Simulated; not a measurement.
# MnNaO2, a composed functional: a self-consistent calculation at fixed positions

Program: an electronic-structure code (development build), plane waves with its own PAW datasets. The cell is a known structure type with other elements put in, at an estimated volume. It was generated, and needn't be a real material.

## Input

Lengths are in Å, energies in eV and positions fractional. Keys for the starting density, mixing and convergence are left out.

```yaml
crystal:
  lattice:
    - [1.49127117, 2.58295615, 0.0]
    - [-1.49127117, 2.58295615, 0.0]
    - [0.0, -1.72196813, 5.43231993]
  atoms:
    - { symbol: Mn, position: [0.5, 0.5, 0.5], spin: 4.5 }
    - { symbol: Na, position: [0.0, 0.0, 0.0] }
    - { symbol: O, position: [0.235, 0.235, 0.705] }
    - { symbol: O, position: [0.765, 0.765, 0.295] }
kpoints:
  mp_grid: { grid: [7, 7, 4], shift: [0, 0, 0] }
magnetization:
  spin_polarized: true
scf:
  occupations: { method: fermi_dirac }
hamiltonian:
  pseudopotentials: { kind: paw }
  xc: { preset: r2scan0, exx: 0.274 }
basis:
  ecutwfc: 500
```

## Result

- Free energy: -6529.6537 eV per cell, -1632.4134 eV per atom (its zero depends on the PAW datasets)
- Energy extrapolated to zero smearing: -6529.6537 eV per cell
- Valence electrons: 36
- k-points at the start of the run: 60
- Spin: collinear
- Total spin moment of the cell: about 4.0 μB

Electrons near each atom are the smooth valence density's integral over a sphere (radii in Å: Mn 1.40, Na 1.40, O 0.95). The spheres may overlap, only waves up to 11 Å⁻¹ are summed, and the values aren't ionic charges. The spin moments are the program's own, from other spheres that don't overlap.

| Atom | Electrons | Spin moment, μB |
|---|---|---|
| Mn 1 | 14.68 | 3.53 |
| Na 2 | 8.53 | 0.00 |
| O 3 | 5.77 | 0.04 |
| O 4 | 5.77 | 0.04 |

Long-wave Fourier components of the smooth valence density, as the integral over the cell of the density times exp(-iG·r), in electrons:

| h k l | d, Å | Re | Im |
|---|---|---|---|
| 0 0 1 | 5.432 | -8.12 | 0.00 |
| 0 0 2 | 2.716 | 8.77 | 0.00 |
| 0 1 0 | 2.551 | -2.21 | 0.00 |
| 1 1 -1 | 2.551 | -2.18 | 0.00 |
| 1 0 0 | 2.551 | -2.21 | 0.00 |
| 0 1 -1 | 2.462 | 7.39 | 0.00 |
| 1 1 0 | 2.462 | 7.39 | 0.00 |
| 1 0 -1 | 2.462 | 7.39 | 0.00 |
| 0 1 1 | 2.182 | 20.2 | 0.00 |
| 1 1 -2 | 2.182 | 20.1 | 0.00 |
| 1 0 1 | 2.182 | 20.2 | 0.00 |
| 0 1 -2 | 2.024 | 0.61 | 0.00 |
| 1 1 1 | 2.024 | 0.57 | 0.00 |
| 1 0 -2 | 2.024 | 0.61 | 0.00 |

This state isn't known to be the ground state.
